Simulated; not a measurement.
# Ti2P2Ag2, PBEsol: a self-consistent calculation at fixed positions

Program: an electronic-structure code (development build), plane waves with its own PAW datasets. The cell is a known structure type with other elements put in, then strained and with its atoms displaced. It was generated, and needn't be a real material.

## Input

Lengths are in Å, energies in eV and positions fractional. Keys for the starting density, mixing and convergence are left out.

```yaml
crystal:
  lattice:
    - [0.003838, 4.689907, -0.036479]
    - [3.227738, 0.002612, 0.003184]
    - [1.610087, 2.390716, -5.721378]
  atoms:
    - { symbol: Ti, position: [0.129591, 0.607504, 0.755304] }
    - { symbol: Ti, position: [0.850208, 0.369827, 0.257783] }
    - { symbol: P, position: [0.291363, 0.004421, 0.970661] }
    - { symbol: P, position: [0.731635, 0.001268, 0.011905] }
    - { symbol: Ag, position: [0.2786, 0.268444, 0.406934] }
    - { symbol: Ag, position: [0.714141, 0.724976, 0.585105] }
kpoints:
  mp_grid: { grid: [4, 6, 3], shift: [0.0, 0.0, 0.5] }
magnetization:
  spin_polarized: false
scf:
  occupations: { method: fermi_dirac }
  lower_state_search: "off"
hamiltonian:
  pseudopotentials: { kind: paw }
  xc: pbesol
basis:
  ecutwfc: 420
```

## Result

- Free energy: -21472.4769 eV per cell, -3578.7462 eV per atom (its zero depends on the PAW datasets)
- Energy extrapolated to zero smearing: -21472.4026 eV per cell
- Valence electrons: 72
- k-points at the start of the run: 38
- Spin: not polarised

Electrons near each atom are the smooth valence density's integral over a sphere (radii in Å: Ti 1.40, P 1.39, Ag 1.40). The spheres may overlap, only waves up to 11 Å⁻¹ are summed, and the values aren't ionic charges.

| Atom | Electrons |
|---|---|
| Ti 1 | 11.50 |
| Ti 2 | 11.46 |
| P 3 | 4.97 |
| P 4 | 5.04 |
| Ag 5 | 18.39 |
| Ag 6 | 18.43 |

Long-wave Fourier components of the smooth valence density, as its integral over the cell times exp(-iG·r), in electrons:

| h k l | d, Å | Re | Im |
|---|---|---|---|
| 0 0 1 | 5.704 | -21.1 | -0.29 |
| 1 0 1 | 4.361 | 3.13 | -0.17 |
| 1 0 0 | 4.314 | 4.49 | 0.68 |
| 0 1 0 | 3.107 | -10.7 | -0.93 |
| 0 1 1 | 3.104 | -16.9 | -0.67 |
| 1 0 2 | 2.976 | 10.7 | 1.66 |
| 1 0 -1 | 2.931 | 4.97 | -1.08 |
| 0 0 2 | 2.852 | -0.30 | 2.06 |
| 1 1 1 | 2.661 | 8.98 | 0.31 |
| 1 -1 0 | 2.657 | 9.26 | 0.20 |
| 0 1 -1 | 2.463 | 23.7 | 0.73 |
| 0 1 2 | 2.458 | 28.4 | 1.31 |
| 1 1 2 | 2.418 | -15.2 | -1.40 |
| 1 -1 1 | 2.418 | -20.0 | -0.41 |

This state isn't known to be the ground state.
